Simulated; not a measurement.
# Se4TiZr, a composed functional: a self-consistent calculation at fixed positions

Program: an electronic-structure code (development build), plane waves with its own PAW datasets. The cell matches entry 1523424 of the Crystallography Open Database, at 1.042 times its volume per atom.

## Input

Lengths are in Å, energies in eV and positions fractional. Keys for the starting density, mixing and convergence are left out.

```yaml
crystal:
  lattice:
    - [6.184973, 0.0, 0.0]
    - [0.0, 3.720109, 0.0]
    - [0.0, 0.0, 6.286366]
  atoms:
    - { symbol: Se, position: [0.25, 0.0, 0.33] }
    - { symbol: Se, position: [0.75, 0.0, 0.67] }
    - { symbol: Ti, position: [0.0, 0.0, 0.0], spin: 1.0 }
    - { symbol: Se, position: [0.25, 0.5, 0.83] }
    - { symbol: Se, position: [0.75, 0.5, 0.17] }
    - { symbol: Zr, position: [0.0, 0.5, 0.5] }
kpoints:
  mp_grid: { grid: [2, 3, 2], shift: [0, 0, 0] }
magnetization:
  spin_polarized: true
scf:
  occupations: { method: fermi_dirac, width: 0.0817 }
hamiltonian:
  pseudopotentials: { kind: paw }
  xc:
    exchange: pbe
    correlation: pbe
    exx: { coeff: 0.234, omega: 0.224 }
basis:
  ecutwfc: 420
```

## Result

The hybrid ran on the mesh above. Its free energy and density were then corrected to a 3×5×3 mesh, by adding the change that a PBE run showed between the two meshes.

- Free energy: -28574.6430 eV per cell, -4762.4405 eV per atom (its zero depends on the PAW datasets)
- Valence electrons: 88
- k-points at the start of the run: 8
- Spin: collinear, with every site's spin moment under 0.01 μB

Electrons near each atom are the smooth valence density's integral over a sphere (radii in Å: Se 1.40, Ti 1.40, Zr 1.40). The spheres may overlap, only waves up to 11 Å⁻¹ are summed, and the values aren't ionic charges.

| Atom | Electrons |
|---|---|
| Se 1 | 15.18 |
| Se 2 | 15.18 |
| Ti 3 | 10.67 |
| Se 4 | 15.12 |
| Se 5 | 15.12 |
| Zr 6 | 10.04 |

Long-wave Fourier components of the smooth valence density, as its integral over the cell times exp(-iG·r), in electrons:

| h k l | d, Å | Re | Im |
|---|---|---|---|
| 0 0 1 | 6.286 | 0.51 | 0.00 |
| 1 0 0 | 6.185 | 20.0 | 0.00 |
| 1 0 1 | 4.409 | 0.79 | 0.00 |
| 1 0 -1 | 4.409 | 0.87 | 0.00 |
| 0 1 0 | 3.720 | 1.05 | 0.00 |
| 0 1 1 | 3.201 | -8.17 | 0.00 |
| 0 1 -1 | 3.201 | -8.17 | 0.00 |
| 1 1 0 | 3.188 | 1.25 | 0.00 |
| 1 -1 0 | 3.188 | 1.25 | 0.00 |
| 0 0 2 | 3.143 | -10.6 | 0.00 |
| 2 0 0 | 3.092 | -31.1 | 0.00 |
| 1 1 1 | 2.843 | -24.7 | 0.00 |
| 1 1 -1 | 2.843 | 49.1 | 0.00 |
| 1 -1 1 | 2.843 | -24.7 | 0.00 |

This state isn't known to be the ground state.
